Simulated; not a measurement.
# Bi2Ag2Cs4, a composed functional: a self-consistent calculation at fixed positions

Program: an electronic-structure code (development build), plane waves with its own PAW datasets. The cell is a known structure type with other elements put in, then strained and with its atoms displaced. It was generated, and needn't be a real material.

## Input

Lengths are in Å, energies in eV and positions fractional. Keys for the starting density, mixing and convergence are left out.

```yaml
crystal:
  lattice:
    - [5.737452, 4.666503, 0.078255]
    - [5.590315, -4.48109, 0.05751]
    - [-0.081382, -0.01567, -6.527325]
  atoms:
    - { symbol: Bi, position: [0.243286, 0.752564, 0.738664] }
    - { symbol: Bi, position: [0.766367, 0.218151, 0.252841] }
    - { symbol: Ag, position: [0.502921, 0.484157, 0.983999] }
    - { symbol: Ag, position: [0.510384, 0.491451, 0.511893] }
    - { symbol: Cs, position: [0.693004, 0.977869, 0.747048] }
    - { symbol: Cs, position: [0.312582, 0.00219, 0.240202] }
    - { symbol: Cs, position: [0.980159, 0.668465, 0.257365] }
    - { symbol: Cs, position: [0.009819, 0.33141, 0.765385] }
kpoints:
  mp_grid: { grid: [3, 3, 3], shift: [0.0, 0.0, 0.5] }
magnetization:
  spin_polarized: false
scf:
  occupations: { method: fermi_dirac }
  lower_state_search: "off"
hamiltonian:
  pseudopotentials: { kind: paw }
  xc:
    exchange: { pbe: { weight: 1.0, kappa: 0.628, mu: 0.2451 } }
    correlation: lda
basis:
  ecutwfc: 420
```

## Result

- Free energy: -63386.1114 eV per cell, -7923.2639 eV per atom (its zero depends on the PAW datasets)
- Energy extrapolated to zero smearing: -63386.1105 eV per cell
- Valence electrons: 104
- k-points at the start of the run: 14
- Spin: not polarised

Electrons near each atom are the smooth valence density's integral over a sphere (radii in Å: Bi 1.40, Ag 1.40, Cs 1.40). The spheres may overlap, only waves up to 11 Å⁻¹ are summed, and the values aren't ionic charges.

| Atom | Electrons |
|---|---|
| Bi 1 | 12.98 |
| Bi 2 | 12.96 |
| Ag 3 | 17.98 |
| Ag 4 | 17.99 |
| Cs 5 | 6.71 |
| Cs 6 | 6.71 |
| Cs 7 | 6.71 |
| Cs 8 | 6.71 |

Long-wave Fourier components of the smooth valence density, as its integral over the cell times exp(-iG·r), in electrons:

| h k l | d, Å | Re | Im |
|---|---|---|---|
| 1 0 0 | 7.229 | -24.3 | 1.96 |
| 0 1 0 | 7.003 | -25.0 | -1.56 |
| 0 0 1 | 6.526 | -0.57 | 2.97 |
| 1 1 0 | 5.660 | 45.9 | 2.23 |
| 1 0 -1 | 4.890 | -13.6 | 2.72 |
| 0 1 -1 | 4.803 | 14.0 | 2.89 |
| 1 0 1 | 4.799 | 13.8 | -3.93 |
| 0 1 1 | 4.746 | -13.7 | -6.98 |
| 1 -1 0 | 4.572 | 1.62 | -0.89 |
| 1 1 -1 | 4.328 | -1.11 | -2.17 |
| 1 1 1 | 4.225 | -1.36 | 2.98 |
| 1 -1 -1 | 3.752 | 12.9 | -2.28 |
| 1 -1 1 | 3.737 | -11.5 | 2.76 |
| 2 0 0 | 3.614 | 11.6 | -0.53 |

This state isn't known to be the ground state.
